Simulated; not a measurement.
# SC2SiNOH5, PBE: a self-consistent calculation at fixed positions

Program: an electronic-structure code (development build), plane waves with its own PAW datasets. The system is an isolated atom, molecule or cluster in a periodic box.

## Input

Lengths are in Å, energies in eV and positions fractional. Keys for the starting density, mixing and convergence are left out.

```yaml
crystal:
  lattice:
    - [14.499778, 0.0, 0.0]
    - [0.0, 11.842936, 0.0]
    - [0.0, 0.0, 12.465059]
  atoms:
    - { symbol: S, position: [0.474039513, 0.442319451, 0.431384987] }
    - { symbol: C, position: [0.487473089, 0.543606551, 0.54406433] }
    - { symbol: Si, position: [0.605294217, 0.520424104, 0.599460252] }
    - { symbol: "N", position: [0.693591293, 0.523885782, 0.643575035] }
    - { symbol: C, position: [0.35126976, 0.425001014, 0.443012227] }
    - { symbol: O, position: [0.306408707, 0.537925179, 0.437071323] }
    - { symbol: H, position: [0.437065701, 0.517340458, 0.602224272] }
    - { symbol: H, position: [0.472631927, 0.62485163, 0.517875725] }
    - { symbol: H, position: [0.337738678, 0.390150689, 0.513673906] }
    - { symbol: H, position: [0.324998577, 0.37514837, 0.386468735] }
    - { symbol: H, position: [0.31276049, 0.555421305, 0.356424965] }
kpoints:
  mp_grid: { grid: [1, 1, 1], shift: [0.0, 0.0, 0.0] }
magnetization:
  spin_polarized: false
scf:
  occupations: { method: fermi_dirac }
  lower_state_search: "off"
hamiltonian:
  pseudopotentials: { kind: paw }
  xc: pbe
basis:
  ecutwfc: 420
```

## Result

- Free energy: -3064.4342 eV per cell, -278.5849 eV per atom (its zero depends on the PAW datasets)
- Energy extrapolated to zero smearing: -3064.4342 eV per cell
- Valence electrons: 34
- k-points at the start of the run: 1
- Spin: not polarised

Electrons near each atom are the smooth valence density's integral over a sphere (radii in Å: S 1.32, C 1.06, Si 1.40, N 1.02, O 0.95, H 0.66). The spheres may overlap, only waves up to 11 Å⁻¹ are summed, and the values aren't ionic charges.

| Atom | Electrons |
|---|---|
| S 1 | 5.65 |
| C 2 | 4.43 |
| Si 3 | 5.05 |
| N 4 | 4.95 |
| C 5 | 4.75 |
| O 6 | 5.82 |
| H 7 | 0.88 |
| H 8 | 0.93 |
| H 9 | 1.02 |
| H 10 | 1.01 |
| H 11 | 0.91 |

Long-wave Fourier components of the smooth valence density, as its integral over the cell times exp(-iG·r), in electrons:

| h k l | d, Å | Re | Im |
|---|---|---|---|
| 1 0 0 | 14.500 | -21.6 | -5.76 |
| 0 0 1 | 12.465 | -28.0 | 0.64 |
| 0 1 0 | 11.843 | -30.7 | -0.26 |
| 1 0 1 | 9.452 | 8.95 | 6.63 |
| 1 0 -1 | 9.452 | 27.6 | 6.92 |
| 1 1 0 | 9.172 | 17.5 | 5.38 |
| 1 -1 0 | 9.172 | 21.2 | 4.11 |
| 0 1 1 | 8.586 | 22.9 | -0.55 |
| 0 1 -1 | 8.586 | 27.4 | 1.39 |
| 1 1 1 | 7.388 | -4.52 | -6.45 |
| 1 1 -1 | 7.388 | -25.3 | -6.31 |
| 1 -1 1 | 7.388 | -10.9 | -4.44 |
| 1 -1 -1 | 7.388 | -24.5 | -5.98 |
| 2 0 0 | 7.250 | -0.10 | 6.28 |

This state isn't known to be the ground state.
